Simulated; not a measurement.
# Ag2Y2, HSE06: a self-consistent calculation at fixed positions

Program: an electronic-structure code (development build), plane waves with its own PAW datasets. The cell is strained, with displaced atoms. It was generated, and needn't be a real material.

## Input

Lengths are in Å, energies in eV and positions fractional. Keys for the starting density, mixing and convergence are left out.

```yaml
crystal:
  lattice:
    - [3.525834, -0.005137, -3.746163]
    - [0.033882, 3.62965, 0.03902]
    - [3.465906, 0.072902, 3.686235]
  atoms:
    - { symbol: Ag, position: [0.948591, 0.954035, 0.002367] }
    - { symbol: Ag, position: [0.489317, 0.032696, 0.542385] }
    - { symbol: "Y", position: [0.032116, 0.561135, 0.490319] }
    - { symbol: "Y", position: [0.490932, 0.534259, 0.065776] }
kpoints:
  mp_grid: { grid: [2, 3, 2], shift: [0, 0, 0] }
magnetization:
  spin_polarized: false
scf:
  occupations: { method: methfessel_paxton, width: 0.0145 }
hamiltonian:
  pseudopotentials: { kind: paw }
  xc: hse06
basis:
  ecutwfc: 420
```

## Result

The hybrid ran on the mesh above. Its free energy and density were then corrected to a 4×5×4 mesh, by adding the change that a PBE run showed between the two meshes.

- Free energy: -22890.5301 eV per cell, -5722.6325 eV per atom (its zero depends on the PAW datasets)
- Valence electrons: 60
- k-points at the start of the run: 8
- Spin: not polarised

Electrons near each atom are the smooth valence density's integral over a sphere (radii in Å: Ag 1.40, Y 1.40). The spheres may overlap, only waves up to 11 Å⁻¹ are summed, and the values aren't ionic charges.

| Atom | Electrons |
|---|---|
| Ag 1 | 18.20 |
| Ag 2 | 18.20 |
| Y 3 | 8.83 |
| Y 4 | 8.82 |

Long-wave Fourier components of the smooth valence density, as the integral over the cell of the density times exp(-iG·r), in electrons:

| h k l | d, Å | Re | Im |
|---|---|---|---|
| 1 0 0 | 5.135 | -0.97 | 2.01 |
| 0 0 1 | 5.049 | -0.09 | 0.30 |
| 1 0 -1 | 3.715 | 15.4 | 8.33 |
| 0 1 0 | 3.628 | 15.7 | 4.90 |
| 1 0 1 | 3.495 | 15.4 | 4.47 |
| 0 1 1 | 2.987 | 1.59 | 10.5 |
| 1 -1 0 | 2.964 | 0.36 | -2.57 |
| 1 1 0 | 2.962 | -1.41 | 10.9 |
| 0 1 -1 | 2.907 | -0.94 | -0.09 |
| 1 -1 -1 | 2.624 | 28.7 | 9.66 |
| 1 1 -1 | 2.568 | 27.4 | 6.44 |
| 2 0 0 | 2.567 | 27.9 | 6.98 |
| 1 1 1 | 2.542 | 26.3 | -2.52 |
| 0 0 2 | 2.524 | 27.3 | -8.42 |

This state isn't known to be the ground state.
